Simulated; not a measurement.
# AuRh3O6, r2SCAN: a self-consistent calculation at fixed positions

Program: an electronic-structure code (development build), plane waves with its own PAW datasets. The cell is a known structure type with other elements put in, then strained and with its atoms displaced. It was generated, and needn't be a real material.

## Input

Lengths are in Å, energies in eV and positions fractional. Keys for the starting density, mixing and convergence are left out.

```yaml
crystal:
  lattice:
    - [5.045148, 0.120778, -0.118526]
    - [-2.417977, 4.126933, 0.130156]
    - [-2.594203, 1.408935, 4.274973]
  atoms:
    - { symbol: Au, position: [0.136638, 0.847167, 0.451379] }
    - { symbol: Rh, position: [0.637074, 0.355749, 0.904598] }
    - { symbol: Rh, position: [0.345171, 0.633648, 0.055324] }
    - { symbol: O, position: [0.428634, 0.222527, 0.262076] }
    - { symbol: O, position: [0.764349, 0.954167, 0.26744] }
    - { symbol: O, position: [0.078556, 0.548619, 0.266665] }
    - { symbol: Rh, position: [0.855247, 0.146141, 0.565697] }
    - { symbol: O, position: [0.566174, 0.743501, 0.766149] }
    - { symbol: O, position: [0.252081, 0.040966, 0.744179] }
    - { symbol: O, position: [0.929384, 0.441166, 0.755352] }
kpoints:
  mp_grid: { grid: [4, 5, 4], shift: [0.0, 0.0, 0.5] }
magnetization:
  spin_polarized: false
scf:
  occupations: { method: fermi_dirac }
  lower_state_search: "off"
hamiltonian:
  pseudopotentials: { kind: paw }
  xc: r2scan
basis:
  ecutwfc: 500
```

## Result

- Free energy: -35802.4289 eV per cell, -3580.2429 eV per atom (its zero depends on the PAW datasets)
- Energy extrapolated to zero smearing: -35802.3485 eV per cell
- Valence electrons: 106
- k-points at the start of the run: 40
- Spin: not polarised

Electrons near each atom are the smooth valence density's integral over a sphere (radii in Å: Au 1.40, Rh 1.40, O 0.95). The spheres may overlap, only waves up to 11 Å⁻¹ are summed, and the values aren't ionic charges.

| Atom | Electrons |
|---|---|
| Au 1 | 19.53 |
| Rh 2 | 17.73 |
| Rh 3 | 17.58 |
| O 4 | 5.97 |
| O 5 | 5.99 |
| O 6 | 5.87 |
| Rh 7 | 17.46 |
| O 8 | 6.00 |
| O 9 | 6.06 |
| O 10 | 6.02 |

Long-wave Fourier components of the smooth valence density, as its integral over the cell times exp(-iG·r), in electrons:

| h k l | d, Å | Re | Im |
|---|---|---|---|
| 0 0 1 | 4.186 | -3.63 | 3.81 |
| 1 0 0 | 4.131 | 1.77 | -1.87 |
| 1 -1 -1 | 4.076 | -2.21 | 3.91 |
| 0 1 0 | 3.925 | 0.23 | 0.74 |
| 1 0 -1 | 3.654 | -14.3 | 1.53 |
| 0 1 1 | 3.540 | -16.2 | -2.06 |
| 1 -1 0 | 3.409 | -14.2 | -1.19 |
| 1 -1 -2 | 2.595 | -28.5 | 2.10 |
| 1 0 1 | 2.529 | -31.7 | -2.23 |
| 2 -1 -1 | 2.518 | 25.1 | 0.88 |
| 1 1 0 | 2.493 | 25.7 | 2.10 |
| 0 1 -1 | 2.468 | -28.8 | 1.13 |
| 1 -2 -1 | 2.389 | 24.4 | -1.12 |
| 2 -1 -2 | 2.207 | 15.4 | -3.82 |

This state isn't known to be the ground state.
